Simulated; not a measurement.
# Ca2Au4Ge4, PBE: a self-consistent calculation at fixed positions

Program: an electronic-structure code (development build), plane waves with its own PAW datasets. The cell is a slab in vacuum. It was generated, and needn't be a real material.

## Input

Lengths are in Å, energies in eV and positions fractional. Keys for the starting density, mixing and convergence are left out.

```yaml
crystal:
  lattice:
    - [6.191082, 0.0, 0.0]
    - [1.648661, -4.057394, 0.0]
    - [0.0, 0.0, 24.10535999]
  atoms:
    - { symbol: Ca, position: [0.298847, 0.894428, 0.48013797] }
    - { symbol: Ca, position: [0.565462, 0.82977, 0.64738133] }
    - { symbol: Au, position: [0.648883, 0.21718, 0.44123604] }
    - { symbol: Au, position: [0.001903, 0.079782, 0.61034735] }
    - { symbol: Au, position: [0.566797, 0.723674, 0.35261867] }
    - { symbol: Au, position: [0.855459, 0.57149, 0.52392459] }
    - { symbol: Ge, position: [0.312228, 0.370205, 0.38782522] }
    - { symbol: Ge, position: [0.718754, 0.117343, 0.549014] }
    - { symbol: Ge, position: [0.968445, 0.538025, 0.41200979] }
    - { symbol: Ge, position: [0.241834, 0.426226, 0.57014975] }
kpoints:
  mp_grid: { grid: [3, 5, 1], shift: [0.5, 0.5, 0.0] }
magnetization:
  spin_polarized: false
scf:
  occupations: { method: fermi_dirac }
  lower_state_search: "off"
hamiltonian:
  pseudopotentials: { kind: paw }
  xc: pbe
efield:
  axis: 3
  dipole_correction: true
basis:
  ecutwfc: 420
```

## Result

- Free energy: -73409.6274 eV per cell, -7340.9627 eV per atom (its zero depends on the PAW datasets)
- Energy extrapolated to zero smearing: -73409.5486 eV per cell
- Valence electrons: 152
- k-points at the start of the run: 8
- Spin: not polarised

Electrons near each atom are the smooth valence density's integral over a sphere (radii in Å: Ca 1.40, Au 1.40, Ge 1.40). The spheres may overlap, only waves up to 11 Å⁻¹ are summed, and the values aren't ionic charges.

| Atom | Electrons |
|---|---|
| Ca 1 | 8.47 |
| Ca 2 | 8.32 |
| Au 3 | 17.93 |
| Au 4 | 17.96 |
| Au 5 | 17.71 |
| Au 6 | 18.12 |
| Ge 7 | 13.42 |
| Ge 8 | 13.51 |
| Ge 9 | 13.17 |
| Ge 10 | 12.90 |

Long-wave Fourier components of the smooth valence density, as its integral over the cell times exp(-iG·r), in electrons:

| h k l | d, Å | Re | Im |
|---|---|---|---|
| 0 0 1 | 24.105 | -126 | -6.55 |
| 0 0 2 | 12.053 | 64.1 | 6.92 |
| 0 0 3 | 8.035 | -1.79 | 0.00 |
| 0 0 4 | 6.026 | -31.9 | -9.54 |
| 1 0 0 | 5.736 | -2.22 | 18.9 |
| 1 0 1 | 5.580 | -2.41 | 1.40 |
| 1 0 -1 | 5.580 | -2.94 | -35.1 |
| 1 0 2 | 5.179 | 11.7 | -13.0 |
| 1 0 -2 | 5.179 | 11.9 | 38.8 |
| 0 0 5 | 4.821 | 32.2 | 15.5 |
| 1 0 3 | 4.668 | -14.4 | 9.33 |
| 1 0 -3 | 4.668 | -13.8 | -30.9 |
| 1 0 4 | 4.155 | 5.05 | 4.73 |
| 1 0 -4 | 4.155 | 3.86 | 18.9 |

This state isn't known to be the ground state.
